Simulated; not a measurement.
# Ce3H6, PBE: a self-consistent calculation at fixed positions

Program: an electronic-structure code (development build), plane waves with its own PAW datasets. The cell is a slab in vacuum. It was generated, and needn't be a real material.

## Input

Lengths are in Å, energies in eV and positions fractional. Keys for the starting density, mixing and convergence are left out.

```yaml
crystal:
  lattice:
    - [4.023466, 0.0, 0.0]
    - [2.044979, -3.367938, 0.0]
    - [0.0, 0.0, 19.095636]
  atoms:
    - { symbol: Ce, position: [0.134001, 0.114614, 0.0801] }
    - { symbol: Ce, position: [0.497196, 0.48879, 0.251951] }
    - { symbol: Ce, position: [0.751729, 0.814924, 0.400212] }
    - { symbol: H, position: [0.437463, 0.526636, 0.119453] }
    - { symbol: H, position: [0.77352, 0.920087, 0.289955] }
    - { symbol: H, position: [0.148067, 0.086884, 0.441875] }
    - { symbol: H, position: [0.882341, 0.771123, 0.046843] }
    - { symbol: H, position: [0.071143, 0.121543, 0.202019] }
    - { symbol: H, position: [0.434045, 0.460123, 0.355585] }
kpoints:
  mp_grid: { grid: [5, 5, 1], shift: [0.0, 0.5, 0.0] }
magnetization:
  spin_polarized: false
scf:
  occupations: { method: fermi_dirac }
  lower_state_search: "off"
hamiltonian:
  pseudopotentials: { kind: paw }
  xc: pbe
basis:
  ecutwfc: 420
```

## Result

- Free energy: -19824.3562 eV per cell, -2202.7062 eV per atom (its zero depends on the PAW datasets)
- Energy extrapolated to zero smearing: -19823.9532 eV per cell
- Valence electrons: 42
- k-points at the start of the run: 13
- Spin: not polarised

Electrons near each atom are the smooth valence density's integral over a sphere (radii in Å: Ce 1.40, H 0.66). The spheres may overlap, only waves up to 11 Å⁻¹ are summed, and the values aren't ionic charges.

| Atom | Electrons |
|---|---|
| Ce 1 | 9.30 |
| Ce 2 | 9.37 |
| Ce 3 | 9.32 |
| H 4 | 0.67 |
| H 5 | 0.71 |
| H 6 | 0.65 |
| H 7 | 0.67 |
| H 8 | 0.67 |
| H 9 | 0.71 |

Long-wave Fourier components of the smooth valence density, as its integral over the cell times exp(-iG·r), in electrons:

| h k l | d, Å | Re | Im |
|---|---|---|---|
| 0 0 1 | 19.096 | 0.82 | -28.2 |
| 0 0 2 | 9.548 | -2.02 | 1.38 |
| 0 0 3 | 6.365 | 4.17 | -10.5 |
| 0 0 4 | 4.774 | -2.55 | -3.38 |
| 0 0 5 | 3.819 | 0.54 | -10.7 |
| 1 1 0 | 3.469 | 1.60 | -2.29 |
| 1 0 0 | 3.439 | -1.26 | 1.02 |
| 1 1 1 | 3.413 | 3.36 | -9.14 |
| 1 1 -1 | 3.413 | 4.29 | -2.14 |
| 1 0 1 | 3.385 | 4.47 | -3.45 |
| 1 0 -1 | 3.385 | 2.36 | -10.6 |
| 0 1 0 | 3.368 | 1.40 | 1.20 |
| 0 1 1 | 3.317 | 1.77 | -4.01 |
| 0 1 -1 | 3.317 | 0.46 | -7.40 |

This state isn't known to be the ground state.
